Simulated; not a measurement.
# S2Na2Co2, r2SCAN: a self-consistent calculation at fixed positions

Program: an electronic-structure code (development build), plane waves with its own PAW datasets. The cell is a known structure type with other elements put in, at an estimated volume. It was generated, and needn't be a real material.

## Input

Lengths are in Å, energies in eV and positions fractional. Keys for the starting density, mixing and convergence are left out.

```yaml
crystal:
  lattice:
    - [3.96633198, 0.0, 0.0]
    - [0.0, 3.96633198, 0.0]
    - [0.0, 0.0, 6.5976544]
  atoms:
    - { symbol: S, position: [0.25, 0.25, 0.723] }
    - { symbol: S, position: [0.75, 0.75, 0.277] }
    - { symbol: Na, position: [0.25, 0.25, 0.151] }
    - { symbol: Na, position: [0.75, 0.75, 0.849] }
    - { symbol: Co, position: [0.75, 0.25, 0.5] }
    - { symbol: Co, position: [0.25, 0.75, 0.5] }
kpoints:
  mp_grid: { grid: [5, 5, 3], shift: [0.0, 0.0, 0.5] }
magnetization:
  spin_polarized: true
scf:
  occupations: { method: cold, width: 0.0157 }
hamiltonian:
  pseudopotentials: { kind: paw }
  xc: r2scan
basis:
  ecutwfc: 500
```

## Result

- Free energy: -15055.4795 eV per cell, -2509.2466 eV per atom (its zero depends on the PAW datasets)
- Energy extrapolated to zero smearing: -15055.4795 eV per cell
- Valence electrons: 64
- k-points at the start of the run: 38 (the crystal's symmetry wasn't imposed)
- Spin: collinear
- Total spin moment of the cell: about 4.0 μB

Electrons near each atom are the smooth valence density's integral over a sphere (radii in Å: S 1.32, Na 1.40, Co 1.39). The spheres may overlap, only waves up to 11 Å⁻¹ are summed, and the values aren't ionic charges. The spin moments are the program's own, from other spheres that don't overlap.

| Atom | Electrons | Spin moment, μB |
|---|---|---|
| S 1 | 5.44 | 0.08 |
| S 2 | 5.44 | 0.08 |
| Na 3 | 8.32 | 0.00 |
| Na 4 | 8.32 | 0.00 |
| Co 5 | 16.38 | 1.90 |
| Co 6 | 16.38 | 1.90 |

Long-wave Fourier components of the smooth valence density, as its integral over the cell times exp(-iG·r), in electrons:

| h k l | d, Å | Re | Im |
|---|---|---|---|
| 0 0 1 | 6.598 | -23.8 | 0.00 |
| 0 1 1 | 3.399 | -5.01 | 0.00 |
| 0 1 -1 | 3.399 | 5.01 | 0.00 |
| 1 0 1 | 3.399 | -5.02 | 0.03 |
| 1 0 -1 | 3.399 | 5.02 | -0.03 |
| 0 0 2 | 3.299 | 16.0 | 0.00 |
| 1 1 0 | 2.805 | 6.68 | 0.07 |
| 1 -1 0 | 2.805 | -6.68 | -0.07 |
| 1 1 1 | 2.581 | -29.8 | -0.04 |
| 1 1 -1 | 2.581 | -29.8 | -0.04 |
| 1 -1 1 | 2.581 | 29.8 | 0.04 |
| 1 -1 -1 | 2.581 | 29.8 | 0.04 |
| 0 1 2 | 2.536 | -12.8 | 0.00 |
| 0 1 -2 | 2.536 | 12.8 | 0.00 |

This state isn't known to be the ground state.
